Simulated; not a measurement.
# Al8Sc4, r2SCAN: a self-consistent calculation at fixed positions

Program: an electronic-structure code (development build), plane waves with its own PAW datasets. The cell is a known structure type with other elements put in, at an estimated volume. It was generated, and needn't be a real material.

## Input

Lengths are in Å, energies in eV and positions fractional. Keys for the starting density, mixing and convergence are left out.

```yaml
crystal:
  lattice:
    - [5.299761, 0.0, 0.0]
    - [-2.64988, 4.589728, 0.0]
    - [0.0, 0.0, 8.638882]
  atoms:
    - { symbol: Al, position: [0.0, 0.0, 0.0] }
    - { symbol: Al, position: [0.0, 0.0, 0.5] }
    - { symbol: Sc, position: [0.3333, 0.6667, 0.063] }
    - { symbol: Sc, position: [0.6666, 0.3333, 0.563] }
    - { symbol: Sc, position: [0.3333, 0.6667, 0.437] }
    - { symbol: Sc, position: [0.6667, 0.3334, 0.937] }
    - { symbol: Al, position: [0.833, 0.666, 0.25] }
    - { symbol: Al, position: [0.167, 0.833, 0.75] }
    - { symbol: Al, position: [0.334, 0.167, 0.25] }
    - { symbol: Al, position: [0.167, 0.334, 0.75] }
    - { symbol: Al, position: [0.833, 0.167, 0.25] }
    - { symbol: Al, position: [0.666, 0.833, 0.75] }
kpoints:
  mp_grid: { grid: [4, 4, 2], shift: [0.0, 0.0, 0.5] }
magnetization:
  spin_polarized: false
scf:
  occupations: { method: fermi_dirac }
  lower_state_search: "off"
hamiltonian:
  pseudopotentials: { kind: paw }
  xc: r2scan
basis:
  ecutwfc: 500
```

## Result

- Free energy: -12891.9375 eV per cell, -1074.3281 eV per atom (its zero depends on the PAW datasets)
- Energy extrapolated to zero smearing: -12891.8480 eV per cell
- Valence electrons: 68
- k-points at the start of the run: 10
- Spin: not polarised

Electrons near each atom are the smooth valence density's integral over a sphere (radii in Å: Al 1.40, Sc 1.40). The spheres may overlap, only waves up to 11 Å⁻¹ are summed, and the values aren't ionic charges.

| Atom | Electrons |
|---|---|
| Al 1 | 2.30 |
| Al 2 | 2.30 |
| Sc 3 | 9.52 |
| Sc 4 | 9.52 |
| Sc 5 | 9.52 |
| Sc 6 | 9.52 |
| Al 7 | 2.33 |
| Al 8 | 2.33 |
| Al 9 | 2.33 |
| Al 10 | 2.33 |
| Al 11 | 2.33 |
| Al 12 | 2.33 |

Long-wave Fourier components of the smooth valence density, as the integral over the cell of the density times exp(-iG·r), in electrons:

| h k l | d, Å | Re | Im |
|---|---|---|---|
| 1 0 0 | 4.590 | -12.2 | 0.00 |
| 0 1 0 | 4.590 | -12.2 | 0.00 |
| 1 -1 0 | 4.590 | -12.2 | -0.01 |
| 0 0 2 | 4.319 | 17.2 | 0.00 |
| 1 0 1 | 4.053 | -8.26 | 0.00 |
| 1 0 -1 | 4.053 | 8.27 | 0.00 |
| 0 1 1 | 4.053 | 8.26 | 0.00 |
| 0 1 -1 | 4.053 | -8.27 | 0.00 |
| 1 -1 1 | 4.053 | 8.26 | 0.00 |
| 1 -1 -1 | 4.053 | -8.26 | 0.00 |
| 1 0 2 | 3.146 | -8.57 | 0.00 |
| 1 0 -2 | 3.146 | -8.57 | 0.00 |
| 0 1 2 | 3.146 | -8.57 | 0.00 |
| 0 1 -2 | 3.146 | -8.57 | 0.00 |

This state isn't known to be the ground state.
